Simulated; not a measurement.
# ZrGaNi2, PBE: a self-consistent calculation at fixed positions

Program: an electronic-structure code (development build), plane waves with its own PAW datasets. The cell is strained, with displaced atoms. It was generated, and needn't be a real material.

## Input

Lengths are in Å, energies in eV and positions fractional. Keys for the starting density, mixing and convergence are left out.

```yaml
crystal:
  lattice:
    - [-0.011758, 2.96524, 3.000407]
    - [3.109531, -0.104115, 3.092763]
    - [3.158425, 3.10649, -0.153008]
  atoms:
    - { symbol: Zr, position: [0.512904, 0.513908, 0.495575] }
    - { symbol: Ga, position: [0.02467, 0.964476, 0.020404] }
    - { symbol: Ni, position: [0.234873, 0.239892, 0.283137], spin: 2, spin_axis: [1.0, 0.0, 0.0] }
    - { symbol: Ni, position: [0.719072, 0.775348, 0.755655], spin: 2, spin_axis: [1.0, 0.0, 0.0] }
kpoints:
  mp_grid: { grid: [5, 5, 5], shift: [0.5, 0.0, 0.0] }
magnetization:
  noncollinear: true
  spin_orbit: false
  spin_spiral: { q: [0.0, 0.0, 0.5] }
scf:
  occupations: { method: methfessel_paxton, width: 0.0671 }
hamiltonian:
  pseudopotentials: { kind: paw }
  xc: pbe
basis:
  ecutwfc: 420
```

## Result

- Free energy: -19648.1642 eV per cell, -4912.0410 eV per atom (its zero depends on the PAW datasets)
- Energy extrapolated to zero smearing: -19648.1641 eV per cell
- Valence electrons: 61
- k-points at the start of the run: 63
- Spin: spinor wavefunctions, with every site's spin moment under 0.01 μB

Electrons near each atom are the smooth valence density's integral over a sphere (radii in Å: Zr 1.40, Ga 1.40, Ni 1.38). The spheres may overlap, only waves up to 11 Å⁻¹ are summed, and the values aren't ionic charges.

| Atom | Electrons |
|---|---|
| Zr 1 | 10.14 |
| Ga 2 | 12.16 |
| Ni 3 | 17.71 |
| Ni 4 | 17.72 |

Long-wave Fourier components of the smooth valence density, as the integral over the cell of the density times exp(-iG·r), in electrons:

| h k l | d, Å | Re | Im |
|---|---|---|---|
| 0 0 1 | 3.731 | 0.10 | -1.20 |
| 0 1 0 | 3.654 | 5.87 | 2.70 |
| 1 0 0 | 3.510 | 1.34 | -1.16 |
| 1 1 1 | 3.493 | 3.67 | 0.37 |
| 0 1 1 | 3.139 | -12.0 | 5.25 |
| 1 1 0 | 3.115 | -12.3 | -3.12 |
| 1 0 1 | 3.081 | -12.4 | -3.55 |
| 0 1 -1 | 2.282 | 33.8 | 3.85 |
| 1 0 -1 | 2.232 | 33.3 | 5.40 |
| 1 1 2 | 2.211 | 33.3 | -5.11 |
| 1 2 1 | 2.191 | 33.2 | -1.26 |
| 1 -1 0 | 2.187 | 32.3 | 1.55 |
| 2 1 1 | 2.109 | 32.0 | 0.32 |
| 1 1 -1 | 1.932 | 6.62 | 2.54 |

This state isn't known to be the ground state.
